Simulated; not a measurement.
# Ba2Ti2O6, r2SCAN: a self-consistent calculation at fixed positions

Program: an electronic-structure code (development build), plane waves with its own PAW datasets. The cell matches entry 1507756 of the Crystallography Open Database, at 1.048 times its volume per atom.

## Input

Lengths are in Å, energies in eV and positions fractional. Keys for the starting density, mixing and convergence are left out.

```yaml
crystal:
  lattice:
    - [4.06343405, 0.0, 0.0]
    - [0.0, 4.06343405, 0.0]
    - [0.0, 0.0, 8.16161132]
  atoms:
    - { symbol: Ba, position: [0.0, 0.0, 0.0] }
    - { symbol: Ba, position: [0.0, 0.0, 0.5] }
    - { symbol: Ti, position: [0.5, 0.5, 0.241] }
    - { symbol: Ti, position: [0.5, 0.5, 0.741] }
    - { symbol: O, position: [0.5, 0.5, 0.008] }
    - { symbol: O, position: [0.5, 0.5, 0.508] }
    - { symbol: O, position: [0.5, 0.0, 0.2575] }
    - { symbol: O, position: [0.5, 0.0, 0.7575] }
    - { symbol: O, position: [0.0, 0.5, 0.2575] }
    - { symbol: O, position: [0.0, 0.5, 0.7575] }
kpoints:
  mp_grid: { grid: [5, 5, 3], shift: [0.0, 0.0, 0.0] }
magnetization:
  spin_polarized: false
scf:
  occupations: { method: fermi_dirac }
hamiltonian:
  pseudopotentials: { kind: paw }
  xc: r2scan
basis:
  ecutwfc: 500
```

## Result

- Free energy: -20367.4402 eV per cell, -2036.7440 eV per atom (its zero depends on the PAW datasets)
- Energy extrapolated to zero smearing: -20367.4402 eV per cell
- Valence electrons: 80
- k-points at the start of the run: 12
- Spin: not polarised

Electrons near each atom are the smooth valence density's integral over a sphere (radii in Å: Ba 1.40, Ti 1.40, O 0.95). The spheres may overlap, only waves up to 11 Å⁻¹ are summed, and the values aren't ionic charges.

| Atom | Electrons |
|---|---|
| Ba 1 | 7.40 |
| Ba 2 | 7.40 |
| Ti 3 | 11.46 |
| Ti 4 | 11.46 |
| O 5 | 5.72 |
| O 6 | 5.72 |
| O 7 | 5.71 |
| O 8 | 5.71 |
| O 9 | 5.71 |
| O 10 | 5.71 |

Long-wave Fourier components of the smooth valence density, as its integral over the cell times exp(-iG·r), in electrons:

| h k l | d, Å | Re | Im |
|---|---|---|---|
| 0 0 2 | 4.081 | -17.0 | -1.08 |
| 0 1 0 | 4.063 | -17.0 | 0.00 |
| 1 0 0 | 4.063 | -17.0 | 0.00 |
| 0 1 2 | 2.879 | 11.2 | 2.50 |
| 0 1 -2 | 2.879 | 11.2 | -2.50 |
| 1 0 2 | 2.879 | 11.2 | 2.50 |
| 1 0 -2 | 2.879 | 11.2 | -2.50 |
| 1 1 0 | 2.873 | 11.2 | 0.00 |
| 1 -1 0 | 2.873 | 11.2 | 0.00 |
| 1 1 2 | 2.349 | 14.5 | -3.49 |
| 1 1 -2 | 2.349 | 14.5 | 3.49 |
| 1 -1 2 | 2.349 | 14.5 | -3.49 |
| 1 -1 -2 | 2.349 | 14.5 | 3.49 |
| 0 0 4 | 2.040 | 30.0 | -1.47 |

This state isn't known to be the ground state.
